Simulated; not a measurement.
# Se6Ga4, PBE: a self-consistent calculation at fixed positions

Program: an electronic-structure code (development build), plane waves with its own PAW datasets. The cell is strained, with displaced atoms. It was generated, and needn't be a real material.

## Input

Lengths are in Å, energies in eV and positions fractional. Keys for the starting density, mixing and convergence are left out.

```yaml
crystal:
  lattice:
    - [-6.736842, 0.02271, 0.00943]
    - [2.116792, -6.317176, 0.043371]
    - [3.360173, -0.053966, 5.831997]
  atoms:
    - { symbol: Se, position: [0.935342, 0.894547, 0.546387] }
    - { symbol: Se, position: [0.373641, 0.400906, 0.447176] }
    - { symbol: Se, position: [0.564684, 0.873013, 0.864914] }
    - { symbol: Se, position: [0.7455, 0.387718, 0.148087] }
    - { symbol: Ga, position: [0.271795, 0.009749, 0.523034] }
    - { symbol: Ga, position: [0.760759, 0.447711, 0.496853] }
    - { symbol: Ga, position: [0.56823, 0.018855, 0.143508] }
    - { symbol: Ga, position: [0.374928, 0.4835, 0.844401] }
    - { symbol: Se, position: [0.178313, 0.883891, 0.127818] }
    - { symbol: Se, position: [0.087174, 0.383084, 0.883404] }
kpoints:
  mp_grid: { grid: [3, 3, 3], shift: [0.5, 0.0, 0.5] }
magnetization:
  spin_polarized: false
scf:
  occupations: { method: fermi_dirac }
  lower_state_search: "off"
hamiltonian:
  pseudopotentials: { kind: paw }
  xc: pbe
basis:
  ecutwfc: 420
```

## Result

- Free energy: -47949.3386 eV per cell, -4794.9339 eV per atom (its zero depends on the PAW datasets)
- Energy extrapolated to zero smearing: -47949.3350 eV per cell
- Valence electrons: 148
- k-points at the start of the run: 14
- Spin: not polarised

Electrons near each atom are the smooth valence density's integral over a sphere (radii in Å: Se 1.40, Ga 1.40). The spheres may overlap, only waves up to 11 Å⁻¹ are summed, and the values aren't ionic charges.

| Atom | Electrons |
|---|---|
| Se 1 | 15.02 |
| Se 2 | 14.97 |
| Se 3 | 15.19 |
| Se 4 | 15.10 |
| Ga 5 | 12.20 |
| Ga 6 | 11.98 |
| Ga 7 | 12.19 |
| Ga 8 | 12.52 |
| Se 9 | 14.93 |
| Se 10 | 15.37 |

Long-wave Fourier components of the smooth valence density, as the integral over the cell of the density times exp(-iG·r), in electrons:

| h k l | d, Å | Re | Im |
|---|---|---|---|
| 0 1 0 | 6.309 | -0.42 | -5.52 |
| 0 0 1 | 5.836 | 2.08 | -0.08 |
| 1 0 0 | 5.616 | -11.1 | -8.30 |
| 1 0 -1 | 5.581 | -18.9 | -2.31 |
| 1 -1 -1 | 4.946 | 0.44 | 12.8 |
| 1 -1 0 | 4.922 | -1.42 | -9.88 |
| 0 1 1 | 4.316 | -6.46 | -4.75 |
| 0 1 -1 | 4.253 | 6.41 | 10.3 |
| 1 1 0 | 3.717 | 2.36 | -4.32 |
| 1 1 -1 | 3.687 | -7.56 | 10.3 |
| 1 0 1 | 3.333 | 1.18 | 2.15 |
| 1 0 -2 | 3.311 | -8.07 | 8.85 |
| 2 -1 -1 | 3.306 | 6.30 | -4.57 |
| 2 0 -1 | 3.190 | 18.1 | -60.9 |

This state isn't known to be the ground state.
